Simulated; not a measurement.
# Tb4Se3N2, PBE: a self-consistent calculation at fixed positions

Program: an electronic-structure code (development build), plane waves with its own PAW datasets. The cell is strained, with displaced atoms. It was generated, and needn't be a real material.

## Input

Lengths are in Å, energies in eV and positions fractional. Keys for the starting density, mixing and convergence are left out.

```yaml
crystal:
  lattice:
    - [3.0e-06, 4.069271, -5.0e-06]
    - [6.881323, -2.03463, 1.0e-06]
    - [0.034061, 2.034646, -8.132172]
  atoms:
    - { symbol: Tb, position: [0.123011, 0.850903, 0.630366], spin: 6.0 }
    - { symbol: Tb, position: [0.89027, 0.095063, 0.321728], spin: -6.0 }
    - { symbol: Se, position: [0.934533, 0.013263, 0.991213], spin: 0.0 }
    - { symbol: "N", position: [0.302774, 0.958871, 0.370171], spin: 0.0 }
    - { symbol: "N", position: [0.767764, 0.062808, 0.621254], spin: 0.0 }
    - { symbol: Se, position: [0.406382, 0.542775, 0.805608], spin: 0.0 }
    - { symbol: Se, position: [0.670244, 0.448928, 0.217223], spin: 0.0 }
    - { symbol: Tb, position: [0.290241, 0.724514, 0.150227], spin: 6.0 }
    - { symbol: Tb, position: [0.691393, 0.255065, 0.841841], spin: -6.0 }
kpoints:
  mp_grid: { grid: [5, 3, 3], shift: [0.5, 0.5, 0.0] }
magnetization:
  spin_polarized: true
scf:
  occupations: { method: fermi_dirac }
hamiltonian:
  pseudopotentials: { kind: paw }
  xc: pbe
basis:
  ecutwfc: 420
```

## Result

- Free energy: -56964.5458 eV per cell, -6329.3940 eV per atom (its zero depends on the PAW datasets)
- Energy extrapolated to zero smearing: -56964.2909 eV per cell
- Valence electrons: 134
- k-points at the start of the run: 23
- Spin: collinear
- Total spin moment of the cell: about -0.2 μB

Electrons near each atom are the smooth valence density's integral over a sphere (radii in Å: Tb 1.40, Se 1.40, N 1.02). The spheres may overlap, only waves up to 11 Å⁻¹ are summed, and the values aren't ionic charges. The spin moments are the program's own, from other spheres that don't overlap.

| Atom | Electrons | Spin moment, μB |
|---|---|---|
| Tb 1 | 16.73 | 5.76 |
| Tb 2 | 16.82 | -5.83 |
| Se 3 | 15.20 | -0.01 |
| N 4 | 4.85 | -0.02 |
| N 5 | 4.72 | -0.02 |
| Se 6 | 15.10 | 0.00 |
| Se 7 | 15.07 | -0.01 |
| Tb 8 | 16.73 | 5.70 |
| Tb 9 | 16.81 | -5.75 |

Long-wave Fourier components of the smooth valence density, as its integral over the cell times exp(-iG·r), in electrons:

| h k l | d, Å | Re | Im |
|---|---|---|---|
| 0 0 1 | 8.132 | 16.7 | -2.38 |
| 0 1 0 | 6.881 | 16.1 | 1.23 |
| 0 1 1 | 5.264 | -10.5 | -6.94 |
| 0 1 -1 | 5.242 | -16.0 | -2.02 |
| 0 0 2 | 4.066 | -28.5 | 1.05 |
| 1 0 1 | 3.796 | -3.64 | 0.86 |
| 1 -1 0 | 3.796 | -4.79 | 3.38 |
| 1 -1 1 | 3.794 | 5.77 | 11.8 |
| 1 0 0 | 3.794 | 5.81 | 7.96 |
| 0 1 2 | 3.507 | 58.4 | 5.72 |
| 0 1 -2 | 3.494 | -8.84 | 3.93 |
| 0 2 0 | 3.441 | 14.0 | -4.62 |
| 0 2 1 | 3.174 | -7.32 | -13.8 |
| 1 0 2 | 3.169 | -2.02 | -11.3 |

This state isn't known to be the ground state. An open f shell has many self-consistent states, and a run often ends in a higher one.
